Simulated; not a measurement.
# YTe, RPBE: a self-consistent calculation at fixed positions

Program: an electronic-structure code (development build), plane waves with its own PAW datasets. The cell is a known structure type with other elements put in, at an estimated volume. It was generated, and needn't be a real material.

## Input

Lengths are in Å, energies in eV and positions fractional. Keys for the starting density, mixing and convergence are left out.

```yaml
crystal:
  lattice:
    - [0.0, 3.102771, 3.102771]
    - [3.102771, 0.0, 3.102771]
    - [3.102771, 3.102771, 0.0]
  atoms:
    - { symbol: "Y", position: [0.0, 0.0, 0.0] }
    - { symbol: Te, position: [0.5, 0.5, 0.5] }
kpoints:
  mp_grid: { grid: [5, 5, 5], shift: [0.0, 0.0, 0.0] }
magnetization:
  spin_polarized: false
scf:
  occupations: { method: fermi_dirac }
  lower_state_search: "off"
hamiltonian:
  pseudopotentials: { kind: paw }
  xc: rpbe
basis:
  ecutwfc: 420
```

## Result

- Free energy: -10846.8889 eV per cell, -5423.4444 eV per atom (its zero depends on the PAW datasets)
- Energy extrapolated to zero smearing: -10846.8671 eV per cell
- Valence electrons: 27
- k-points at the start of the run: 10
- Spin: not polarised

Electrons near each atom are the smooth valence density's integral over a sphere (radii in Å: Y 1.40, Te 1.40). The spheres may overlap, only waves up to 11 Å⁻¹ are summed, and the values aren't ionic charges.

| Atom | Electrons |
|---|---|
| Y 1 | 8.84 |
| Te 2 | 14.26 |

Long-wave Fourier components of the smooth valence density, as its integral over the cell times exp(-iG·r), in electrons:

| h k l | d, Å | Re | Im |
|---|---|---|---|
| 0 0 1 | 3.583 | -4.57 | 0.00 |
| 0 1 0 | 3.583 | -4.57 | 0.00 |
| 1 0 0 | 3.583 | -4.57 | 0.00 |
| 1 1 1 | 3.583 | -4.57 | 0.00 |
| 0 1 1 | 3.103 | 15.0 | 0.00 |
| 1 0 1 | 3.103 | 15.0 | 0.00 |
| 1 1 0 | 3.103 | 15.0 | 0.00 |
| 0 1 -1 | 2.194 | 10.1 | 0.00 |
| 1 0 -1 | 2.194 | 10.1 | 0.00 |
| 1 -1 0 | 2.194 | 10.1 | 0.00 |
| 1 1 2 | 2.194 | 10.1 | 0.00 |
| 1 2 1 | 2.194 | 10.1 | 0.00 |
| 2 1 1 | 2.194 | 10.1 | 0.00 |
| 1 -1 1 | 1.871 | -2.92 | 0.00 |

This state isn't known to be the ground state.
